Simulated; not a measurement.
# PbLa, PBE: a self-consistent calculation at fixed positions

Program: an electronic-structure code (development build), plane waves with its own PAW datasets. The cell is a known structure type with other elements put in, at an estimated volume. It was generated, and needn't be a real material.

## Input

Lengths are in Å, energies in eV and positions fractional. Keys for the starting density, mixing and convergence are left out.

```yaml
crystal:
  lattice:
    - [0.0, 3.226336, 3.226336]
    - [3.226336, 0.0, 3.226336]
    - [3.226336, 3.226336, 0.0]
  atoms:
    - { symbol: Pb, position: [0.5, 0.5, 0.5] }
    - { symbol: La, position: [0.0, 0.0, 0.0] }
kpoints:
  mp_grid: { grid: [5, 5, 5], shift: [0.0, 0.0, 0.0] }
magnetization:
  spin_polarized: false
scf:
  occupations: { method: methfessel_paxton, width: 0.2979 }
  lower_state_search: "off"
hamiltonian:
  pseudopotentials: { kind: paw }
  xc: pbe
basis:
  ecutwfc: 420
```

## Result

- Free energy: -18157.3502 eV per cell, -9078.6751 eV per atom (its zero depends on the PAW datasets)
- Energy extrapolated to zero smearing: -18157.3513 eV per cell
- Valence electrons: 25
- k-points at the start of the run: 10
- Spin: not polarised

Electrons near each atom are the smooth valence density's integral over a sphere (radii in Å: Pb 1.40, La 1.40). The spheres may overlap, only waves up to 11 Å⁻¹ are summed, and the values aren't ionic charges.

| Atom | Electrons |
|---|---|
| Pb 1 | 12.22 |
| La 2 | 8.22 |

Long-wave Fourier components of the smooth valence density, as its integral over the cell times exp(-iG·r), in electrons:

| h k l | d, Å | Re | Im |
|---|---|---|---|
| 0 0 1 | 3.725 | -3.71 | 0.00 |
| 0 1 0 | 3.725 | -3.71 | 0.00 |
| 1 0 0 | 3.725 | -3.71 | 0.00 |
| 1 1 1 | 3.725 | -3.71 | 0.00 |
| 0 1 1 | 3.226 | 12.5 | 0.00 |
| 1 0 1 | 3.226 | 12.5 | 0.00 |
| 1 1 0 | 3.226 | 12.5 | 0.00 |
| 0 1 -1 | 2.281 | 7.45 | 0.00 |
| 1 0 -1 | 2.281 | 7.45 | 0.00 |
| 1 1 2 | 2.281 | 7.45 | 0.00 |
| 1 2 1 | 2.281 | 7.45 | 0.00 |
| 1 -1 0 | 2.281 | 7.45 | 0.00 |
| 2 1 1 | 2.281 | 7.45 | 0.00 |
| 1 1 -1 | 1.946 | -2.69 | 0.00 |

This state isn't known to be the ground state.
